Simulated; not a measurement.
# Cd3Br, a composed functional: a self-consistent calculation at fixed positions

Program: an electronic-structure code (development build), plane waves with its own PAW datasets. The cell is a known structure type with other elements put in, then strained and with its atoms displaced. It was generated, and needn't be a real material.

## Input

Lengths are in Å, energies in eV and positions fractional. Keys for the starting density, mixing and convergence are left out.

```yaml
crystal:
  lattice:
    - [4.444942, 0.010705, 0.008112]
    - [0.010705, 4.45684, 0.00918]
    - [0.008112, 0.00918, 4.458594]
  atoms:
    - { symbol: Cd, position: [0.989778, 0.491929, 0.499703] }
    - { symbol: Cd, position: [0.50216, 0.991314, 0.499041] }
    - { symbol: Cd, position: [0.503927, 0.500482, 0.983926] }
    - { symbol: Br, position: [0.007333, 0.001706, 0.993856] }
kpoints:
  mp_grid: { grid: [4, 4, 4], shift: [0.0, 0.0, 0.5] }
magnetization:
  spin_polarized: false
scf:
  occupations: { method: fermi_dirac }
  lower_state_search: "off"
hamiltonian:
  pseudopotentials: { kind: paw }
  xc: { exchange: { rpbe: 0.18, slater: 0.82 }, correlation: lyp }
basis:
  ecutwfc: 420
```

## Result

- Free energy: -26966.0036 eV per cell, -6741.5009 eV per atom (its zero depends on the PAW datasets)
- Energy extrapolated to zero smearing: -26965.9810 eV per cell
- Valence electrons: 67
- k-points at the start of the run: 32
- Spin: not polarised

Electrons near each atom are the smooth valence density's integral over a sphere (radii in Å: Cd 1.40, Br 1.40). The spheres may overlap, only waves up to 11 Å⁻¹ are summed, and the values aren't ionic charges.

| Atom | Electrons |
|---|---|
| Cd 1 | 18.71 |
| Cd 2 | 18.72 |
| Cd 3 | 18.69 |
| Br 4 | 6.03 |

Long-wave Fourier components of the smooth valence density, as its integral over the cell times exp(-iG·r), in electrons:

| h k l | d, Å | Re | Im |
|---|---|---|---|
| 0 0 1 | 4.458 | -11.9 | 1.70 |
| 0 1 0 | 4.457 | -11.8 | 0.07 |
| 1 0 0 | 4.445 | -11.8 | 1.47 |
| 0 1 1 | 3.159 | -10.7 | -1.39 |
| 1 1 0 | 3.155 | -10.7 | -2.72 |
| 1 0 1 | 3.154 | -10.7 | -2.11 |
| 0 1 -1 | 3.146 | -10.6 | 1.29 |
| 1 0 -1 | 3.142 | -10.6 | 0.34 |
| 1 -1 0 | 3.140 | -10.7 | 0.34 |
| 1 1 1 | 2.582 | 37.9 | 2.79 |
| 1 1 -1 | 2.569 | 37.6 | 0.03 |
| 1 -1 -1 | 2.567 | 37.7 | -2.35 |
| 1 -1 1 | 2.567 | 37.7 | 0.40 |
| 0 0 2 | 2.229 | 32.3 | 2.35 |

This state isn't known to be the ground state.
